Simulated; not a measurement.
# C6Ba2SbBi, a composed functional: a self-consistent calculation at fixed positions

Program: an electronic-structure code (development build), plane waves with its own PAW datasets. The cell is a known structure type with other elements put in, at an estimated volume. It was generated, and needn't be a real material.

## Input

Lengths are in Å, energies in eV and positions fractional. Keys for the starting density, mixing and convergence are left out.

```yaml
crystal:
  lattice:
    - [6.045346, 0.0, 0.0]
    - [3.006395, 5.244786, 0.0]
    - [3.006395, 1.741979, 4.947051]
  atoms:
    - { symbol: C, position: [0.2319, 0.2984, 0.7271] }
    - { symbol: C, position: [0.7271, 0.2319, 0.2984] }
    - { symbol: C, position: [0.2984, 0.7271, 0.2319] }
    - { symbol: C, position: [0.7681, 0.7016, 0.2729] }
    - { symbol: C, position: [0.2729, 0.7681, 0.7016] }
    - { symbol: C, position: [0.7016, 0.2729, 0.7681] }
    - { symbol: Ba, position: [0.2566, 0.2566, 0.2566] }
    - { symbol: Ba, position: [0.7434, 0.7434, 0.7434] }
    - { symbol: Sb, position: [0.5, 0.5, 0.5] }
    - { symbol: Bi, position: [0.0, 0.0, 0.0] }
kpoints:
  mp_grid: { grid: [4, 4, 4], shift: [0.5, 0.5, 0.5] }
magnetization:
  spin_polarized: false
scf:
  occupations: { method: fermi_dirac, width: 0.0272 }
  lower_state_search: "off"
hamiltonian:
  pseudopotentials: { kind: paw }
  xc: { exchange: r2scan, correlation: pbe }
basis:
  ecutwfc: 500
```

## Result

- Free energy: -32324.1316 eV per cell, -3232.4132 eV per atom (its zero depends on the PAW datasets)
- Energy extrapolated to zero smearing: -32324.1216 eV per cell
- Valence electrons: 74
- k-points at the start of the run: 12
- Spin: not polarised

Electrons near each atom are the smooth valence density's integral over a sphere (radii in Å: C 1.06, Ba 1.40, Sb 1.40, Bi 1.40). The spheres may overlap, only waves up to 11 Å⁻¹ are summed, and the values aren't ionic charges.

| Atom | Electrons |
|---|---|
| C 1 | 3.62 |
| C 2 | 3.62 |
| C 3 | 3.62 |
| C 4 | 3.62 |
| C 5 | 3.62 |
| C 6 | 3.62 |
| Ba 7 | 7.47 |
| Ba 8 | 7.47 |
| Sb 9 | 14.22 |
| Bi 10 | 13.04 |

Long-wave Fourier components of the smooth valence density, as its integral over the cell times exp(-iG·r), in electrons:

| h k l | d, Å | Re | Im |
|---|---|---|---|
| 1 0 0 | 4.947 | -3.24 | 0.00 |
| 0 0 1 | 4.947 | -3.24 | 0.00 |
| 0 1 0 | 4.947 | -3.24 | 0.00 |
| 1 1 1 | 4.929 | 0.20 | 0.00 |
| 1 1 0 | 4.280 | 16.3 | 0.00 |
| 1 0 1 | 4.280 | 16.3 | 0.00 |
| 0 1 1 | 4.280 | 16.3 | 0.00 |
| 1 0 -1 | 3.031 | 19.0 | 0.00 |
| 1 -1 0 | 3.031 | 19.0 | 0.00 |
| 0 1 -1 | 3.031 | 19.0 | 0.00 |
| 2 1 1 | 3.023 | 19.0 | 0.00 |
| 1 1 2 | 3.023 | 19.0 | 0.00 |
| 1 2 1 | 3.023 | 19.0 | 0.00 |
| 1 1 -1 | 2.584 | -1.05 | 0.00 |

This state isn't known to be the ground state.
